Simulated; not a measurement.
# O2NaTl, PBE: a self-consistent calculation at fixed positions

Program: an electronic-structure code (development build), plane waves with its own PAW datasets. The cell is strained, with displaced atoms. It was generated, and needn't be a real material.

## Input

Lengths are in Å, energies in eV and positions fractional. Keys for the starting density, mixing and convergence are left out.

```yaml
crystal:
  lattice:
    - [1.716789, 2.969368, 0.034167]
    - [-1.702204, 2.960947, 0.035487]
    - [-0.007027, -1.910747, 5.591123]
  atoms:
    - { symbol: O, position: [0.226999, 0.314532, 0.732186] }
    - { symbol: O, position: [0.758443, 0.699887, 0.246965] }
    - { symbol: Na, position: [0.556916, 0.499941, 0.526499] }
    - { symbol: Tl, position: [0.002277, 0.013964, 0.99597] }
kpoints:
  mp_grid: { grid: [6, 6, 3], shift: [0.0, 0.5, 0.5] }
magnetization:
  spin_polarized: false
scf:
  occupations: { method: gaussian, width: 0.2005 }
  lower_state_search: "off"
hamiltonian:
  pseudopotentials: { kind: paw }
  xc: pbe
basis:
  ecutwfc: 420
```

## Result

- Free energy: -14064.2066 eV per cell, -3516.0517 eV per atom (its zero depends on the PAW datasets)
- Energy extrapolated to zero smearing: -14064.2066 eV per cell
- Valence electrons: 34
- k-points at the start of the run: 54
- Spin: not polarised

Electrons near each atom are the smooth valence density's integral over a sphere (radii in Å: O 0.95, Na 1.40, Tl 1.40). The spheres may overlap, only waves up to 11 Å⁻¹ are summed, and the values aren't ionic charges.

| Atom | Electrons |
|---|---|
| O 1 | 5.52 |
| O 2 | 5.49 |
| Na 3 | 8.53 |
| Tl 4 | 11.15 |

Long-wave Fourier components of the smooth valence density, as the integral over the cell of the density times exp(-iG·r), in electrons:

| h k l | d, Å | Re | Im |
|---|---|---|---|
| 0 0 1 | 5.613 | 2.02 | 1.57 |
| 1 0 0 | 2.929 | 1.39 | 2.25 |
| 0 1 0 | 2.917 | -3.07 | -0.46 |
| 1 1 -1 | 2.908 | 2.81 | 0.25 |
| 1 1 0 | 2.817 | 4.20 | -2.93 |
| 0 0 2 | 2.807 | 4.08 | -2.91 |
| 1 0 -1 | 2.790 | 4.20 | -1.32 |
| 0 1 -1 | 2.778 | 4.90 | 1.23 |
| 1 0 1 | 2.438 | 18.0 | -2.13 |
| 0 1 1 | 2.433 | 18.6 | -1.19 |
| 1 1 -2 | 2.397 | 18.1 | -1.86 |
| 1 1 1 | 2.252 | -1.72 | 2.42 |
| 1 0 -2 | 2.215 | -1.12 | -0.15 |
| 0 1 -2 | 2.208 | 2.08 | -3.02 |

This state isn't known to be the ground state.
